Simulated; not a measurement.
# Ga5LuAg, r2SCAN: a self-consistent calculation at fixed positions

Program: an electronic-structure code (development build), plane waves with its own PAW datasets. The cell is a known structure type with other elements put in, at an estimated volume. It was generated, and needn't be a real material.

## Input

Lengths are in Å, energies in eV and positions fractional. Keys for the starting density, mixing and convergence are left out.

```yaml
crystal:
  lattice:
    - [4.30464, 0.0, 0.0]
    - [0.0, 4.30464, 0.0]
    - [0.0, 0.0, 6.836781]
  atoms:
    - { symbol: Ga, position: [0.0, 0.5, 0.3048] }
    - { symbol: Ga, position: [0.5, 0.0, 0.3048] }
    - { symbol: Ga, position: [0.0, 0.5, 0.6952] }
    - { symbol: Ga, position: [0.5, 0.0, 0.6952] }
    - { symbol: Lu, position: [0.0, 0.0, 0.0] }
    - { symbol: Ag, position: [0.0, 0.0, 0.5] }
    - { symbol: Ga, position: [0.5, 0.5, 0.0] }
kpoints:
  mp_grid: { grid: [4, 4, 3], shift: [0.5, 0.5, 0.0] }
magnetization:
  spin_polarized: false
scf:
  occupations: { method: fermi_dirac }
  lower_state_search: "off"
hamiltonian:
  pseudopotentials: { kind: paw }
  xc: r2scan
basis:
  ecutwfc: 500
```

## Result

- Free energy: -41300.0431 eV per cell, -5900.0062 eV per atom (its zero depends on the PAW datasets)
- Energy extrapolated to zero smearing: -41300.0028 eV per cell
- Valence electrons: 109
- k-points at the start of the run: 6
- Spin: not polarised

Electrons near each atom are the smooth valence density's integral over a sphere (radii in Å: Ga 1.40, Lu 1.40, Ag 1.40). The spheres may overlap, only waves up to 11 Å⁻¹ are summed, and the values aren't ionic charges.

| Atom | Electrons |
|---|---|
| Ga 1 | 12.09 |
| Ga 2 | 12.09 |
| Ga 3 | 12.09 |
| Ga 4 | 12.09 |
| Lu 5 | 22.87 |
| Ag 6 | 18.64 |
| Ga 7 | 11.94 |

Long-wave Fourier components of the smooth valence density, as its integral over the cell times exp(-iG·r), in electrons:

| h k l | d, Å | Re | Im |
|---|---|---|---|
| 0 0 1 | 6.837 | 1.34 | 0.00 |
| 0 1 0 | 4.305 | 25.0 | 0.00 |
| 1 0 0 | 4.305 | 25.0 | 0.00 |
| 0 1 1 | 3.643 | -5.30 | 0.00 |
| 0 1 -1 | 3.643 | -5.30 | 0.00 |
| 1 0 1 | 3.643 | -5.30 | 0.00 |
| 1 0 -1 | 3.643 | -5.30 | 0.00 |
| 0 0 2 | 3.418 | 11.9 | 0.00 |
| 1 1 0 | 3.044 | 2.46 | 0.00 |
| 1 -1 0 | 3.044 | 2.46 | 0.00 |
| 1 1 1 | 2.781 | 24.9 | 0.00 |
| 1 1 -1 | 2.781 | 24.9 | 0.00 |
| 1 -1 1 | 2.781 | 24.9 | 0.00 |
| 1 -1 -1 | 2.781 | 24.9 | 0.00 |

This state isn't known to be the ground state.
